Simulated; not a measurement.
# PbS, r2SCAN: a self-consistent calculation at fixed positions

Program: an electronic-structure code (development build), plane waves with its own PAW datasets. The cell matches entry 9013400 of the Crystallography Open Database, at 1.001 times its volume per atom.

## Input

Lengths are in Å, energies in eV and positions fractional. Keys for the starting density, mixing and convergence are left out.

```yaml
crystal:
  lattice:
    - [0.0, 2.95782197, 2.95782197]
    - [2.95782197, 0.0, 2.95782197]
    - [2.95782197, 2.95782197, 0.0]
  atoms:
    - { symbol: Pb, position: [0.0, 0.0, 0.0] }
    - { symbol: S, position: [0.5, 0.5, 0.5] }
kpoints:
  mp_grid: { grid: [5, 5, 5], shift: [0.0, 0.0, 0.0] }
magnetization:
  spin_polarized: true
scf:
  occupations: { method: gaussian, width: 0.2439 }
hamiltonian:
  pseudopotentials: { kind: paw }
  xc: r2scan
basis:
  ecutwfc: 500
```

## Result

- Free energy: -12828.0034 eV per cell, -6414.0017 eV per atom (its zero depends on the PAW datasets)
- Energy extrapolated to zero smearing: -12828.0034 eV per cell
- Valence electrons: 20
- k-points at the start of the run: 10
- Spin: collinear, with every site's spin moment under 0.01 μB

Electrons near each atom are the smooth valence density's integral over a sphere (radii in Å: Pb 1.40, S 1.32). The spheres may overlap, only waves up to 11 Å⁻¹ are summed, and the values aren't ionic charges.

| Atom | Electrons |
|---|---|
| Pb 1 | 11.86 |
| S 2 | 5.28 |

Long-wave Fourier components of the smooth valence density, as its integral over the cell times exp(-iG·r), in electrons:

| h k l | d, Å | Re | Im |
|---|---|---|---|
| 0 1 0 | 3.415 | 5.16 | 0.00 |
| 1 0 0 | 3.415 | 5.16 | 0.00 |
| 1 1 1 | 3.415 | 5.16 | 0.00 |
| 0 0 1 | 3.415 | 5.16 | 0.00 |
| 0 1 1 | 2.958 | 9.96 | 0.00 |
| 1 0 1 | 2.958 | 9.96 | 0.00 |
| 1 1 0 | 2.958 | 9.96 | 0.00 |
| 1 1 2 | 2.091 | 5.59 | 0.00 |
| 1 -1 0 | 2.091 | 5.59 | 0.00 |
| 0 1 -1 | 2.091 | 5.59 | 0.00 |
| 1 0 -1 | 2.091 | 5.59 | 0.00 |
| 1 2 1 | 2.091 | 5.59 | 0.00 |
| 2 1 1 | 2.091 | 5.59 | 0.00 |
| 0 2 1 | 1.784 | 3.12 | 0.00 |

This state isn't known to be the ground state.
